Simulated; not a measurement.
# O3SrNi, r2SCANh: a self-consistent calculation at fixed positions

Program: an electronic-structure code (development build), plane waves with its own PAW datasets. The cell is a crystal's, with a point defect. It was generated, and needn't be a real material.

## Input

Lengths are in Å, energies in eV and positions fractional. Keys for the starting density, mixing and convergence are left out.

```yaml
crystal:
  lattice:
    - [0.013221, -0.01065, 3.497382]
    - [0.004928, -3.953889, 0.011904]
    - [6.339751, 1.974268, -1.730648]
  atoms:
    - { symbol: O, position: [0.968542, 0.033355, 0.991181] }
    - { symbol: Sr, position: [0.614913, 0.132913, 0.287854] }
    - { symbol: Ni, position: [0.979535, 0.485821, 0.996996], spin: 2.0 }
    - { symbol: O, position: [0.146823, 0.652531, 0.303927] }
    - { symbol: O, position: [0.804479, 0.383604, 0.669168] }
kpoints:
  mp_grid: { grid: [3, 3, 2], shift: [0, 0, 0] }
magnetization:
  spin_polarized: true
scf:
  occupations: { method: fermi_dirac }
hamiltonian:
  pseudopotentials: { kind: paw }
  xc: r2scanh
basis:
  ecutwfc: 500
```

## Result

The hybrid ran on the mesh above. Its free energy and density were then corrected to a 5×5×3 mesh, by adding the change that an r2SCAN run showed between the two meshes.

- Free energy: -11102.0094 eV per cell, -2220.4019 eV per atom (its zero depends on the PAW datasets)
- Valence electrons: 46
- k-points at the start of the run: 10
- Spin: collinear
- Total spin moment of the cell: about 2.4 μB

Electrons near each atom are the smooth valence density's integral over a sphere (radii in Å: O 0.95, Sr 1.40, Ni 1.38). The spheres may overlap, only waves up to 11 Å⁻¹ are summed, and the values aren't ionic charges. The spin moments are the program's own, from other spheres that don't overlap.

| Atom | Electrons | Spin moment, μB |
|---|---|---|
| O 1 | 5.64 | 0.11 |
| Sr 2 | 8.09 | 0.00 |
| Ni 3 | 17.72 | 1.28 |
| O 4 | 5.59 | -0.12 |
| O 5 | 5.30 | 1.11 |

Long-wave Fourier components of the smooth valence density, as its integral over the cell times exp(-iG·r), in electrons:

| h k l | d, Å | Re | Im |
|---|---|---|---|
| 0 0 1 | 6.349 | 15.7 | -7.63 |
| 0 1 0 | 3.778 | -12.3 | -5.88 |
| 0 1 -1 | 3.772 | -10.4 | 3.07 |
| 1 0 0 | 3.378 | 19.2 | 6.69 |
| 1 0 -1 | 3.365 | 22.0 | -1.82 |
| 0 0 2 | 3.174 | 7.68 | 2.41 |
| 0 1 1 | 2.893 | -4.25 | -4.47 |
| 0 1 -2 | 2.886 | -4.80 | -3.01 |
| 1 0 1 | 2.706 | 12.1 | 3.26 |
| 1 0 -2 | 2.686 | 12.8 | 0.78 |
| 1 1 -1 | 2.627 | -20.0 | -3.39 |
| 1 -1 0 | 2.612 | -20.2 | -1.33 |
| 1 1 0 | 2.434 | -5.39 | 1.05 |
| 1 1 -2 | 2.421 | -2.92 | -6.23 |

This state isn't known to be the ground state.
